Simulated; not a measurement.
# NbF6Li2, PBE +U: a self-consistent calculation at fixed positions

Program: an electronic-structure code (development build), plane waves with its own PAW datasets. The cell is strained, with displaced atoms. It was generated, and needn't be a real material.

## Input

Lengths are in Å, energies in eV and positions fractional. Keys for the starting density, mixing and convergence are left out.

```yaml
crystal:
  lattice:
    - [2.501738, 4.311571, 0.070157]
    - [-2.447068, 4.280007, 0.027062]
    - [0.040089, 0.052214, 4.568357]
  atoms:
    - { symbol: Nb, position: [0.993663, 0.012938, 0.9945] }
    - { symbol: F, position: [0.337372, 0.663464, 0.308877] }
    - { symbol: F, position: [0.988373, 0.337919, 0.285034] }
    - { symbol: F, position: [0.697454, 0.969972, 0.234462] }
    - { symbol: F, position: [0.982966, 0.697018, 0.768354] }
    - { symbol: F, position: [0.684651, 0.346705, 0.714286] }
    - { symbol: F, position: [0.280597, 0.011403, 0.767158] }
    - { symbol: Li, position: [0.348705, 0.273083, 0.533215] }
    - { symbol: Li, position: [0.704576, 0.652433, 0.516748] }
kpoints:
  mp_grid: { grid: [4, 4, 4], shift: [0.5, 0.5, 0.5] }
magnetization:
  spin_polarized: true
scf:
  occupations: { method: fermi_dirac, width: 0.125 }
hamiltonian:
  pseudopotentials: { kind: paw }
  xc: pbe
  hubbard:
    projectors: all-electron-ortho-atomic
    sites:
      - { species: Nb, l: d, u_eff: 2.91 }
      - { species: F, l: p, u_eff: 0.0 }
    v: [{ species: [Nb, F], l: [d, p], v: 0.9, r_cut: 2.089 }]
basis:
  ecutwfc: 420
```

## Result

- Free energy: -9819.2689 eV per cell, -1091.0299 eV per atom (its zero depends on the PAW datasets)
- Energy extrapolated to zero smearing: -9819.2688 eV per cell
- Valence electrons: 61
- k-points at the start of the run: 32
- Spin: collinear
- Total spin moment of the cell: about 1.0 μB

Electrons near each atom are the smooth valence density's integral over a sphere (radii in Å: Nb 1.40, F 0.96, Li 1.40). The spheres may overlap, only waves up to 11 Å⁻¹ are summed, and the values aren't ionic charges. The spin moments are the program's own, from other spheres that don't overlap.

| Atom | Electrons | Spin moment, μB |
|---|---|---|
| Nb 1 | 12.23 | 0.36 |
| F 2 | 6.71 | 0.01 |
| F 3 | 6.75 | 0.02 |
| F 4 | 6.78 | -0.01 |
| F 5 | 6.79 | 0.04 |
| F 6 | 6.75 | 0.02 |
| F 7 | 6.88 | -0.01 |
| Li 8 | 3.42 | 0.00 |
| Li 9 | 4.22 | 0.00 |

Long-wave Fourier components of the smooth valence density, as its integral over the cell times exp(-iG·r), in electrons:

| h k l | d, Å | Re | Im |
|---|---|---|---|
| 0 0 1 | 4.567 | 1.67 | 1.21 |
| 1 0 0 | 4.311 | 10.5 | 2.01 |
| 1 1 0 | 4.295 | 8.17 | -2.33 |
| 0 1 0 | 4.265 | 7.23 | 0.49 |
| 1 0 1 | 3.177 | 10.4 | 1.86 |
| 1 1 1 | 3.164 | 7.20 | 3.22 |
| 0 1 -1 | 3.123 | 10.8 | -0.07 |
| 0 1 1 | 3.111 | 12.2 | 1.52 |
| 1 0 -1 | 3.094 | 8.06 | -0.88 |
| 1 1 -1 | 3.094 | 4.78 | 0.27 |
| 2 1 0 | 2.492 | -7.07 | -1.57 |
| 1 -1 0 | 2.474 | -1.60 | -1.30 |
| 1 2 0 | 2.465 | -8.48 | 1.00 |
| 0 0 2 | 2.284 | -17.1 | 3.55 |

This state isn't known to be the ground state.
